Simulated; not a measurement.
# Ga4Cl8H4, PBE: a self-consistent calculation at fixed positions

Program: an electronic-structure code (development build), plane waves with its own PAW datasets. The cell is strained, with displaced atoms. It was generated, and needn't be a real material.

## Input

Lengths are in Å, energies in eV and positions fractional. Keys for the starting density, mixing and convergence are left out.

```yaml
crystal:
  lattice:
    - [6.288076, 0.132338, -0.138984]
    - [3.016745, -5.907671, -0.073251]
    - [0.83714, 0.006734, -10.295089]
  atoms:
    - { symbol: Ga, position: [0.344957, 0.740305, 0.42446] }
    - { symbol: Ga, position: [0.905344, 0.735509, 0.070932] }
    - { symbol: Ga, position: [0.674117, 0.244525, 0.576946] }
    - { symbol: Ga, position: [0.077388, 0.224887, 0.923109] }
    - { symbol: Cl, position: [0.978892, 0.783903, 0.406498] }
    - { symbol: Cl, position: [0.220573, 0.818657, 0.085429] }
    - { symbol: Cl, position: [0.058601, 0.214892, 0.57831] }
    - { symbol: Cl, position: [0.752069, 0.226941, 0.922175] }
    - { symbol: Cl, position: [0.44333, 0.625206, 0.641344] }
    - { symbol: Cl, position: [0.931606, 0.602673, 0.866551] }
    - { symbol: Cl, position: [0.56029, 0.38002, 0.37726] }
    - { symbol: Cl, position: [0.087098, 0.354018, 0.154848] }
    - { symbol: H, position: [0.422381, 0.893381, 0.387923] }
    - { symbol: H, position: [0.706408, 0.865953, 0.143995] }
    - { symbol: H, position: [0.607792, 0.085034, 0.633106] }
    - { symbol: H, position: [0.293325, 0.101619, 0.877061] }
kpoints:
  mp_grid: { grid: [3, 3, 2], shift: [0.5, 0.0, 0.5] }
magnetization:
  spin_polarized: false
scf:
  occupations: { method: fermi_dirac }
  lower_state_search: "off"
hamiltonian:
  pseudopotentials: { kind: paw }
  xc: pbe
basis:
  ecutwfc: 420
```

## Result

- Free energy: -23840.8354 eV per cell, -1490.0522 eV per atom (its zero depends on the PAW datasets)
- Energy extrapolated to zero smearing: -23840.8354 eV per cell
- Valence electrons: 112
- k-points at the start of the run: 9
- Spin: not polarised

Electrons near each atom are the smooth valence density's integral over a sphere (radii in Å: Ga 1.40, Cl 1.28, H 0.66). The spheres may overlap, only waves up to 11 Å⁻¹ are summed, and the values aren't ionic charges.

| Atom | Electrons |
|---|---|
| Ga 1 | 12.51 |
| Ga 2 | 12.32 |
| Ga 3 | 12.29 |
| Ga 4 | 12.60 |
| Cl 5 | 6.22 |
| Cl 6 | 6.21 |
| Cl 7 | 6.18 |
| Cl 8 | 6.33 |
| Cl 9 | 6.23 |
| Cl 10 | 6.26 |
| Cl 11 | 6.29 |
| Cl 12 | 6.18 |
| H 13 | 0.80 |
| H 14 | 0.79 |
| H 15 | 0.76 |
| H 16 | 0.84 |

Long-wave Fourier components of the smooth valence density, as its integral over the cell times exp(-iG·r), in electrons:

| h k l | d, Å | Re | Im |
|---|---|---|---|
| 0 0 1 | 10.274 | -0.53 | -0.37 |
| 0 1 0 | 5.970 | -7.56 | -1.12 |
| 1 0 0 | 5.638 | 17.7 | 0.07 |
| 1 1 0 | 5.445 | 16.9 | -4.13 |
| 0 1 1 | 5.168 | 22.4 | 0.09 |
| 0 1 -1 | 5.156 | -18.6 | -0.40 |
| 1 0 1 | 5.145 | 24.0 | 0.62 |
| 0 0 2 | 5.137 | 33.2 | 0.95 |
| 1 1 1 | 5.003 | -21.9 | -0.56 |
| 1 0 -1 | 4.762 | 39.5 | 1.93 |
| 1 1 -1 | 4.639 | -37.3 | -3.33 |
| 1 0 2 | 3.983 | 15.5 | 1.89 |
| 1 1 2 | 3.919 | 19.1 | 1.54 |
| 0 1 2 | 3.899 | 3.62 | -1.22 |

This state isn't known to be the ground state.
